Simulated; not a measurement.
# Li8Pb3, r2SCAN: a self-consistent calculation at fixed positions

Program: an electronic-structure code (development build), plane waves with its own PAW datasets. The cell is strained, with displaced atoms. It was generated, and needn't be a real material.

## Input

Lengths are in Å, energies in eV and positions fractional. Keys for the starting density, mixing and convergence are left out.

```yaml
crystal:
  lattice:
    - [-0.027785, 4.687745, 0.073343]
    - [4.251474, -2.367937, -0.051561]
    - [2.863203, -0.180745, -11.032667]
  atoms:
    - { symbol: Li, position: [0.234819, 0.392849, 0.461626] }
    - { symbol: Li, position: [0.817137, 0.658272, 0.54036] }
    - { symbol: Li, position: [0.09163, 0.175453, 0.72914] }
    - { symbol: Li, position: [0.90396, 0.825381, 0.273707] }
    - { symbol: Pb, position: [0.468678, 0.903924, 0.640599] }
    - { symbol: Pb, position: [0.503905, 0.077725, 0.37619] }
    - { symbol: Pb, position: [0.983437, 0.998335, 0.994439] }
    - { symbol: Li, position: [0.296765, 0.557824, 0.162847] }
    - { symbol: Li, position: [0.723637, 0.486716, 0.810826] }
    - { symbol: Li, position: [0.37174, 0.770778, 0.913433] }
    - { symbol: Li, position: [0.648485, 0.26328, 0.098722] }
kpoints:
  mp_grid: { grid: [5, 5, 2], shift: [0.5, 0.0, 0.0] }
magnetization:
  spin_polarized: false
scf:
  occupations: { method: fermi_dirac, width: 0.0148 }
  lower_state_search: "off"
hamiltonian:
  pseudopotentials: { kind: paw }
  xc: r2scan
basis:
  ecutwfc: 500
```

## Result

- Free energy: -37407.5378 eV per cell, -3400.6853 eV per atom (its zero depends on the PAW datasets)
- Energy extrapolated to zero smearing: -37407.5366 eV per cell
- Valence electrons: 66
- k-points at the start of the run: 26
- Spin: not polarised

Electrons near each atom are the smooth valence density's integral over a sphere (radii in Å: Li 1.40, Pb 1.40). The spheres may overlap, only waves up to 11 Å⁻¹ are summed, and the values aren't ionic charges.

| Atom | Electrons |
|---|---|
| Li 1 | 2.62 |
| Li 2 | 2.60 |
| Li 3 | 2.64 |
| Li 4 | 2.58 |
| Pb 5 | 12.14 |
| Pb 6 | 12.14 |
| Pb 7 | 12.13 |
| Li 8 | 2.46 |
| Li 9 | 2.46 |
| Li 10 | 2.65 |
| Li 11 | 2.58 |

Long-wave Fourier components of the smooth valence density, as its integral over the cell times exp(-iG·r), in electrons:

| h k l | d, Å | Re | Im |
|---|---|---|---|
| 0 0 1 | 11.019 | -3.61 | 1.48 |
| 0 0 2 | 5.509 | 8.08 | 0.43 |
| 0 1 1 | 4.207 | -6.82 | 0.37 |
| 0 1 0 | 4.098 | 21.7 | 2.12 |
| 1 -1 0 | 4.074 | -5.13 | 0.32 |
| 1 0 0 | 4.062 | -8.59 | -0.53 |
| 1 -1 -1 | 4.027 | 20.8 | 1.97 |
| 1 0 1 | 3.941 | 19.1 | 2.14 |
| 0 1 2 | 3.781 | 13.0 | 1.36 |
| 1 0 -1 | 3.694 | 16.1 | 1.68 |
| 0 0 3 | 3.673 | 17.6 | -2.26 |
| 1 -1 1 | 3.644 | 10.0 | 1.58 |
| 0 1 -1 | 3.557 | 4.78 | -0.74 |
| 1 -1 -2 | 3.545 | 0.41 | -0.26 |

This state isn't known to be the ground state.
